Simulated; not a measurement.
# Sn2Te2Ru3, a composed functional: a self-consistent calculation at fixed positions

Program: an electronic-structure code (development build), plane waves with its own PAW datasets. The cell is a known structure type with other elements put in, at an estimated volume. It was generated, and needn't be a real material.

## Input

Lengths are in Å, energies in eV and positions fractional. Keys for the starting density, mixing and convergence are left out.

```yaml
crystal:
  lattice:
    - [5.86021959, 0.0, 0.0]
    - [2.86967479, 5.10951705, 0.0]
    - [2.86967479, 1.67958613, 4.82557173]
  atoms:
    - { symbol: Sn, position: [0.5, 0.5, 0.5] }
    - { symbol: Te, position: [0.215, 0.215, 0.215] }
    - { symbol: Te, position: [0.785, 0.785, 0.785] }
    - { symbol: Sn, position: [0.0, 0.0, 0.0] }
    - { symbol: Ru, position: [0.0, 0.5, 0.5] }
    - { symbol: Ru, position: [0.5, 0.0, 0.5] }
    - { symbol: Ru, position: [0.5, 0.5, 0.0] }
kpoints:
  mp_grid: { grid: [4, 4, 4], shift: [0.5, 0.5, 0.5] }
magnetization:
  spin_polarized: false
scf:
  occupations: { method: fermi_dirac }
  lower_state_search: "off"
hamiltonian:
  pseudopotentials: { kind: paw }
  xc: { exchange: slater, correlation: pbe }
basis:
  ecutwfc: 420
```

## Result

- Free energy: -42308.8195 eV per cell, -6044.1171 eV per atom (its zero depends on the PAW datasets)
- Energy extrapolated to zero smearing: -42308.6865 eV per cell
- Valence electrons: 108
- k-points at the start of the run: 10
- Spin: not polarised

Electrons near each atom are the smooth valence density's integral over a sphere (radii in Å: Sn 1.40, Te 1.40, Ru 1.40). The spheres may overlap, only waves up to 11 Å⁻¹ are summed, and the values aren't ionic charges.

| Atom | Electrons |
|---|---|
| Sn 1 | 12.12 |
| Te 2 | 14.52 |
| Te 3 | 14.52 |
| Sn 4 | 12.13 |
| Ru 5 | 15.34 |
| Ru 6 | 15.34 |
| Ru 7 | 15.34 |

Long-wave Fourier components of the smooth valence density, as its integral over the cell times exp(-iG·r), in electrons:

| h k l | d, Å | Re | Im |
|---|---|---|---|
| 0 0 1 | 4.826 | -7.50 | 0.00 |
| 1 0 0 | 4.826 | -7.50 | 0.00 |
| 0 1 0 | 4.826 | -7.50 | 0.00 |
| 1 1 1 | 4.760 | 23.4 | 0.00 |
| 1 0 1 | 4.165 | -13.0 | 0.00 |
| 0 1 1 | 4.165 | -13.0 | 0.00 |
| 1 1 0 | 4.165 | -13.0 | 0.00 |
| 0 1 -1 | 2.960 | 24.8 | 0.00 |
| 1 0 -1 | 2.960 | 24.8 | 0.00 |
| 1 -1 0 | 2.960 | 24.8 | 0.00 |
| 1 1 2 | 2.930 | 18.1 | 0.00 |
| 2 1 1 | 2.930 | 18.1 | 0.00 |
| 1 2 1 | 2.930 | 18.1 | 0.00 |
| 1 1 -1 | 2.523 | 27.5 | 0.00 |

This state isn't known to be the ground state.
